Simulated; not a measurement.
# Yb4Y2, PBE: a self-consistent calculation at fixed positions

Program: an electronic-structure code (development build), plane waves with its own PAW datasets. The cell is a known structure type with other elements put in, at an estimated volume. It was generated, and needn't be a real material.

## Input

Lengths are in Å, energies in eV and positions fractional. Keys for the starting density, mixing and convergence are left out.

```yaml
crystal:
  lattice:
    - [0.0, 4.14220839, 4.14220839]
    - [4.14220839, 0.0, 4.14220839]
    - [4.14220839, 4.14220839, 0.0]
  atoms:
    - { symbol: Yb, position: [0.625, 0.625, 0.625] }
    - { symbol: Yb, position: [0.125, 0.625, 0.625] }
    - { symbol: Yb, position: [0.625, 0.625, 0.125] }
    - { symbol: Yb, position: [0.625, 0.125, 0.625] }
    - { symbol: "Y", position: [0.0, 0.0, 0.0] }
    - { symbol: "Y", position: [0.25, 0.25, 0.25] }
kpoints:
  mp_grid: { grid: [4, 4, 4], shift: [0.0, 0.0, 0.0] }
magnetization:
  spin_polarized: true
scf:
  occupations: { method: gaussian, width: 0.1944 }
hamiltonian:
  pseudopotentials: { kind: paw }
  xc: pbe
basis:
  ecutwfc: 420
```

## Result

- Free energy: -62873.6179 eV per cell, -10478.9363 eV per atom (its zero depends on the PAW datasets)
- Energy extrapolated to zero smearing: -62873.5183 eV per cell
- Valence electrons: 118
- k-points at the start of the run: 8
- Spin: collinear, with every site's spin moment under 0.01 μB

Electrons near each atom are the smooth valence density's integral over a sphere (radii in Å: Yb 1.40, Y 1.40). The spheres may overlap, only waves up to 11 Å⁻¹ are summed, and the values aren't ionic charges.

| Atom | Electrons |
|---|---|
| Yb 1 | 22.45 |
| Yb 2 | 22.45 |
| Yb 3 | 22.45 |
| Yb 4 | 22.45 |
| Y 5 | 8.95 |
| Y 6 | 8.95 |

Long-wave Fourier components of the smooth valence density, as its integral over the cell times exp(-iG·r), in electrons:

| h k l | d, Å | Re | Im |
|---|---|---|---|
| 0 0 1 | 4.783 | -20.7 | 20.7 |
| 0 1 0 | 4.783 | -20.7 | 20.7 |
| 1 0 0 | 4.783 | -20.7 | 20.7 |
| 1 1 1 | 4.783 | -20.7 | -20.7 |
| 0 1 -1 | 2.929 | 10.2 | 0.00 |
| 1 0 -1 | 2.929 | 10.2 | 0.00 |
| 1 1 2 | 2.929 | 10.2 | 0.00 |
| 1 2 1 | 2.929 | 10.2 | 0.00 |
| 1 -1 0 | 2.929 | 10.2 | 0.00 |
| 2 1 1 | 2.929 | 10.2 | 0.00 |
| 0 1 2 | 2.498 | 24.6 | 24.6 |
| 0 2 1 | 2.498 | 24.6 | 24.6 |
| 1 0 2 | 2.498 | 24.6 | 24.6 |
| 1 1 -1 | 2.498 | 24.6 | -24.6 |

This state isn't known to be the ground state.
